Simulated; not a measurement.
# Pd2SrSi2, r2SCAN: a self-consistent calculation at fixed positions

Program: an electronic-structure code (development build), plane waves with its own PAW datasets. The cell is a known structure type with other elements put in, then strained and with its atoms displaced. It was generated, and needn't be a real material.

## Input

Lengths are in Å, energies in eV and positions fractional. Keys for the starting density, mixing and convergence are left out.

```yaml
crystal:
  lattice:
    - [0.036444, 4.337563, -0.020773]
    - [4.333002, 0.036444, 0.062734]
    - [2.11194, 2.211104, -4.904644]
  atoms:
    - { symbol: Pd, position: [0.737577, 0.236987, 0.498719] }
    - { symbol: Pd, position: [0.259878, 0.748375, 0.492336] }
    - { symbol: Sr, position: [0.983563, 0.006364, 0.004924] }
    - { symbol: Si, position: [0.370121, 0.347562, 0.273499] }
    - { symbol: Si, position: [0.634854, 0.648902, 0.717436] }
kpoints:
  mp_grid: { grid: [5, 5, 4], shift: [0.5, 0.0, 0.5] }
magnetization:
  spin_polarized: false
scf:
  occupations: { method: cold, width: 0.1169 }
  lower_state_search: "off"
hamiltonian:
  pseudopotentials: { kind: paw }
  xc: r2scan
basis:
  ecutwfc: 500
```

## Result

- Free energy: -18808.3453 eV per cell, -3761.6691 eV per atom (its zero depends on the PAW datasets)
- Energy extrapolated to zero smearing: -18808.3437 eV per cell
- Valence electrons: 54
- k-points at the start of the run: 50
- Spin: not polarised

Electrons near each atom are the smooth valence density's integral over a sphere (radii in Å: Pd 1.40, Sr 1.40, Si 1.40). The spheres may overlap, only waves up to 11 Å⁻¹ are summed, and the values aren't ionic charges.

| Atom | Electrons |
|---|---|
| Pd 1 | 17.60 |
| Pd 2 | 17.60 |
| Sr 3 | 8.09 |
| Si 4 | 3.57 |
| Si 5 | 3.56 |

Long-wave Fourier components of the smooth valence density, as its integral over the cell times exp(-iG·r), in electrons:

| h k l | d, Å | Re | Im |
|---|---|---|---|
| 0 0 1 | 4.924 | -24.1 | -1.10 |
| 0 1 0 | 4.008 | 4.87 | -0.23 |
| 1 0 1 | 3.984 | 5.15 | 0.47 |
| 1 0 0 | 3.954 | 1.51 | 0.66 |
| 0 1 1 | 3.922 | 2.95 | -0.57 |
| 1 1 1 | 3.091 | -16.7 | -1.76 |
| 1 -1 0 | 3.039 | -16.8 | 1.51 |
| 0 1 -1 | 2.654 | 3.98 | -0.08 |
| 1 1 0 | 2.634 | 24.2 | 1.37 |
| 1 0 2 | 2.630 | 4.40 | 0.17 |
| 1 -1 1 | 2.619 | 24.1 | 0.22 |
| 1 0 -1 | 2.605 | 6.68 | 0.42 |
| 1 1 2 | 2.602 | 24.0 | 2.26 |
| 0 1 2 | 2.580 | 4.65 | -0.32 |

This state isn't known to be the ground state.
